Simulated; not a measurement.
# W4B2, PBE with spin-orbit coupling: a self-consistent calculation at fixed positions

Program: an electronic-structure code (development build), plane waves with its own PAW datasets. The cell is a known structure type with other elements put in, at an estimated volume. It was generated, and needn't be a real material.

## Input

Lengths are in Å, energies in eV and positions fractional. Keys for the starting density, mixing and convergence are left out.

```yaml
crystal:
  lattice:
    - [4.794802, 0.0, 0.0]
    - [0.0, 5.239659, 0.0]
    - [0.0, 0.0, 3.177867]
  atoms:
    - { symbol: W, position: [0.25, 0.34489, 0.0], spin: 1, spin_axis: [0.0, 0.0, 1.0] }
    - { symbol: W, position: [0.75, 0.65511, 0.0], spin: 1, spin_axis: [0.0, 0.0, 1.0] }
    - { symbol: W, position: [0.75, 0.15511, 0.5], spin: 1, spin_axis: [0.0, 0.0, 1.0] }
    - { symbol: W, position: [0.25, 0.84489, 0.5], spin: 1, spin_axis: [0.0, 0.0, 1.0] }
    - { symbol: B, position: [0.0, 0.0, 0.0] }
    - { symbol: B, position: [0.5, 0.5, 0.5] }
kpoints:
  mp_grid: { grid: [4, 4, 6], shift: [0.5, 0.5, 0.5] }
magnetization:
  noncollinear: true
  spin_orbit: true
scf:
  occupations: { method: methfessel_paxton, width: 0.0227 }
hamiltonian:
  pseudopotentials: { kind: paw_fr }
  xc: pbe
basis:
  ecutwfc: 420
```

## Result

- Free energy: -41950.1492 eV per cell, -6991.6915 eV per atom (its zero depends on the PAW datasets)
- Energy extrapolated to zero smearing: -41950.1492 eV per cell
- Valence electrons: 62
- k-points at the start of the run: 12
- Spin: spinor wavefunctions, with every site's spin moment under 0.01 μB

Electrons near each atom are the smooth valence density's integral over a sphere (radii in Å: W 1.40, B 1.15). The spheres may overlap, only waves up to 11 Å⁻¹ are summed, and the values aren't ionic charges.

| Atom | Electrons |
|---|---|
| W 1 | 12.64 |
| W 2 | 12.64 |
| W 3 | 12.64 |
| W 4 | 12.64 |
| B 5 | 3.70 |
| B 6 | 3.70 |

Long-wave Fourier components of the smooth valence density, as its integral over the cell times exp(-iG·r), in electrons:

| h k l | d, Å | Re | Im |
|---|---|---|---|
| 1 1 0 | 3.537 | 3.55 | 0.00 |
| 1 -1 0 | 3.537 | 3.55 | 0.00 |
| 0 1 1 | 2.717 | -12.0 | 0.00 |
| 0 1 -1 | 2.717 | -12.0 | 0.00 |
| 1 0 1 | 2.649 | 2.38 | 0.00 |
| 1 0 -1 | 2.649 | 2.38 | 0.00 |
| 0 2 0 | 2.620 | -6.59 | 0.00 |
| 2 0 0 | 2.397 | -19.4 | 0.00 |
| 1 1 1 | 2.364 | -17.4 | 0.00 |
| 1 1 -1 | 2.364 | -17.4 | 0.00 |
| 1 -1 1 | 2.364 | 17.4 | 0.00 |
| 1 -1 -1 | 2.364 | 17.4 | 0.00 |
| 1 2 0 | 2.299 | 18.6 | 0.00 |
| 1 -2 0 | 2.299 | -18.6 | 0.00 |

This state isn't known to be the ground state.
